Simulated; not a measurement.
# CsF6Nb, r2SCAN: a self-consistent calculation at fixed positions

Program: an electronic-structure code (development build), plane waves with its own PAW datasets. The cell is strained, with displaced atoms. It was generated, and needn't be a real material.

## Input

Lengths are in Å, energies in eV and positions fractional. Keys for the starting density, mixing and convergence are left out.

```yaml
crystal:
  lattice:
    - [3.96157, 2.283143, 2.767606]
    - [-3.91666, 2.238395, 2.740032]
    - [-0.016298, -4.521969, 2.754179]
  atoms:
    - { symbol: Cs, position: [0.996864, 0.012875, 0.004538] }
    - { symbol: F, position: [0.205285, 0.578423, 0.306608] }
    - { symbol: F, position: [0.322912, 0.203083, 0.595733] }
    - { symbol: F, position: [0.60569, 0.298954, 0.197456] }
    - { symbol: F, position: [0.799131, 0.42308, 0.69865] }
    - { symbol: F, position: [0.696575, 0.789957, 0.433742] }
    - { symbol: F, position: [0.422322, 0.694433, 0.798304] }
    - { symbol: Nb, position: [0.496691, 0.511988, 0.497647] }
kpoints:
  mp_grid: { grid: [4, 4, 4], shift: [0.5, 0.0, 0.5] }
magnetization:
  spin_polarized: false
scf:
  occupations: { method: fermi_dirac }
  lower_state_search: "off"
hamiltonian:
  pseudopotentials: { kind: paw }
  xc: r2scan
basis:
  ecutwfc: 500
```

## Result

- Free energy: -15117.7514 eV per cell, -1889.7189 eV per atom (its zero depends on the PAW datasets)
- Energy extrapolated to zero smearing: -15117.7514 eV per cell
- Valence electrons: 64
- k-points at the start of the run: 32
- Spin: not polarised

Electrons near each atom are the smooth valence density's integral over a sphere (radii in Å: Cs 1.40, F 0.96, Nb 1.40). The spheres may overlap, only waves up to 11 Å⁻¹ are summed, and the values aren't ionic charges.

| Atom | Electrons |
|---|---|
| Cs 1 | 6.69 |
| F 2 | 6.78 |
| F 3 | 6.75 |
| F 4 | 6.72 |
| F 5 | 6.74 |
| F 6 | 6.81 |
| F 7 | 6.76 |
| Nb 8 | 12.35 |

Long-wave Fourier components of the smooth valence density, as the integral over the cell of the density times exp(-iG·r), in electrons:

| h k l | d, Å | Re | Im |
|---|---|---|---|
| 1 0 0 | 5.287 | -15.9 | 1.19 |
| 0 0 1 | 5.243 | -15.3 | 0.92 |
| 0 1 0 | 5.225 | -15.9 | 0.15 |
| 1 0 -1 | 3.941 | 11.8 | 1.22 |
| 1 -1 0 | 3.939 | 10.6 | 0.73 |
| 0 1 -1 | 3.902 | 12.1 | -1.83 |
| 1 0 1 | 3.537 | 11.9 | -1.02 |
| 1 1 0 | 3.528 | 11.3 | -0.88 |
| 0 1 1 | 3.528 | 11.1 | -1.68 |
| 1 -1 -1 | 3.156 | -10.1 | -1.45 |
| 1 -1 1 | 3.143 | -8.73 | 1.02 |
| 1 1 -1 | 3.137 | -8.07 | 1.32 |
| 1 1 1 | 2.754 | 22.6 | -1.87 |
| 2 0 0 | 2.643 | -3.60 | 0.71 |

This state isn't known to be the ground state.
